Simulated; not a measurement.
# SHf, r2SCANh: a self-consistent calculation at fixed positions

Program: an electronic-structure code (development build), plane waves with its own PAW datasets. The cell is a known structure type with other elements put in, at an estimated volume, with no exact symmetry. It was generated, and needn't be a real material.

## Input

Lengths are in Å, energies in eV and positions fractional. Keys for the starting density, mixing and convergence are left out.

```yaml
crystal:
  lattice:
    - [-0.00722043, 2.70167464, 2.70272395]
    - [2.7042761, 0.00196174, 2.69354076]
    - [2.72251272, 2.71072908, -0.01627588]
  atoms:
    - { symbol: S, position: [0.999627, 0.022348, 0.003508] }
    - { symbol: Hf, position: [0.495389, 0.517554, 0.452054] }
kpoints:
  mp_grid: { grid: [4, 4, 3], shift: [0, 0, 0] }
magnetization:
  spin_polarized: false
scf:
  occupations: { method: gaussian, width: 0.2024 }
hamiltonian:
  pseudopotentials: { kind: paw }
  xc: r2scanh
basis:
  ecutwfc: 500
```

## Result

The hybrid ran on the mesh above. Its free energy and density were then corrected to a 6×6×6 mesh, by adding the change that an r2SCAN run showed between the two meshes.

- Free energy: -16639.0547 eV per cell, -8319.5273 eV per atom (its zero depends on the PAW datasets)
- Valence electrons: 32
- k-points at the start of the run: 26
- Spin: not polarised

Electrons near each atom are the smooth valence density's integral over a sphere (radii in Å: S 1.32, Hf 1.40). The spheres may overlap, only waves up to 11 Å⁻¹ are summed, and the values aren't ionic charges.

| Atom | Electrons |
|---|---|
| S 1 | 5.57 |
| Hf 2 | 23.87 |

Long-wave Fourier components of the smooth valence density, as the integral over the cell of the density times exp(-iG·r), in electrons:

| h k l | d, Å | Re | Im |
|---|---|---|---|
| 0 0 1 | 3.145 | -14.2 | -5.42 |
| 1 0 0 | 3.131 | -15.0 | -0.52 |
| 1 1 1 | 3.120 | -14.6 | -4.40 |
| 0 1 0 | 3.117 | -14.9 | 1.56 |
| 0 1 1 | 2.717 | 18.0 | 2.74 |
| 1 1 0 | 2.706 | 18.2 | -1.60 |
| 1 0 1 | 2.705 | 17.4 | 5.20 |
| 1 0 -1 | 1.926 | 11.8 | -3.09 |
| 1 1 2 | 1.921 | 10.7 | 5.61 |
| 0 1 -1 | 1.916 | 11.2 | -4.67 |
| 1 -1 0 | 1.913 | 12.0 | 1.69 |
| 2 1 1 | 1.911 | 11.8 | 2.72 |
| 1 2 1 | 1.908 | 12.0 | 1.06 |
| 0 1 2 | 1.644 | -8.05 | -4.38 |

This state isn't known to be the ground state.
